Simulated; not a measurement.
# Pr4Cu2, r2SCAN: a self-consistent calculation at fixed positions

Program: an electronic-structure code (development build), plane waves with its own PAW datasets. The cell is a known structure type with other elements put in, at an estimated volume. It was generated, and needn't be a real material.

## Input

Lengths are in Å, energies in eV and positions fractional. Keys for the starting density, mixing and convergence are left out.

```yaml
crystal:
  lattice:
    - [2.566945, 4.446079, 0.0]
    - [-2.566945, 4.446079, 0.0]
    - [0.0, 0.0, 6.339238]
  atoms:
    - { symbol: Pr, position: [0.0, 0.0, 0.0] }
    - { symbol: Pr, position: [0.0, 0.0, 0.5] }
    - { symbol: Cu, position: [0.3333, 0.3334, 0.25] }
    - { symbol: Cu, position: [0.6666, 0.6667, 0.75] }
    - { symbol: Pr, position: [0.3333, 0.3334, 0.75] }
    - { symbol: Pr, position: [0.6666, 0.6667, 0.25] }
kpoints:
  mp_grid: { grid: [4, 4, 3], shift: [0.0, 0.0, 0.5] }
magnetization:
  spin_polarized: false
scf:
  occupations: { method: fermi_dirac, width: 0.026 }
hamiltonian:
  pseudopotentials: { kind: paw }
  xc: r2scan
basis:
  ecutwfc: 500
```

## Result

- Free energy: -41051.8888 eV per cell, -6841.9815 eV per atom (its zero depends on the PAW datasets)
- Energy extrapolated to zero smearing: -41051.8588 eV per cell
- Valence electrons: 90
- k-points at the start of the run: 26 (the crystal's symmetry wasn't imposed)
- Spin: not polarised

Electrons near each atom are the smooth valence density's integral over a sphere (radii in Å: Pr 1.40, Cu 1.40). The spheres may overlap, only waves up to 11 Å⁻¹ are summed, and the values aren't ionic charges.

| Atom | Electrons |
|---|---|
| Pr 1 | 10.54 |
| Pr 2 | 10.54 |
| Cu 3 | 18.47 |
| Cu 4 | 18.47 |
| Pr 5 | 10.53 |
| Pr 6 | 10.53 |

Long-wave Fourier components of the smooth valence density, as its integral over the cell times exp(-iG·r), in electrons:

| h k l | d, Å | Re | Im |
|---|---|---|---|
| 0 1 0 | 4.446 | -8.15 | 0.01 |
| 1 0 0 | 4.446 | -8.15 | -0.01 |
| 1 1 0 | 4.446 | -8.14 | 0.00 |
| 0 1 1 | 3.640 | -15.1 | 0.00 |
| 0 1 -1 | 3.640 | 15.1 | -0.01 |
| 1 0 1 | 3.640 | -15.1 | -0.01 |
| 1 0 -1 | 3.640 | 15.1 | 0.00 |
| 1 1 1 | 3.640 | 15.1 | 0.01 |
| 1 1 -1 | 3.640 | -15.1 | 0.00 |
| 0 0 2 | 3.170 | -30.1 | -0.01 |
| 0 1 2 | 2.581 | 26.3 | -0.01 |
| 0 1 -2 | 2.581 | 26.3 | 0.00 |
| 1 0 2 | 2.581 | 26.3 | 0.00 |
| 1 0 -2 | 2.581 | 26.3 | 0.01 |

This state isn't known to be the ground state.
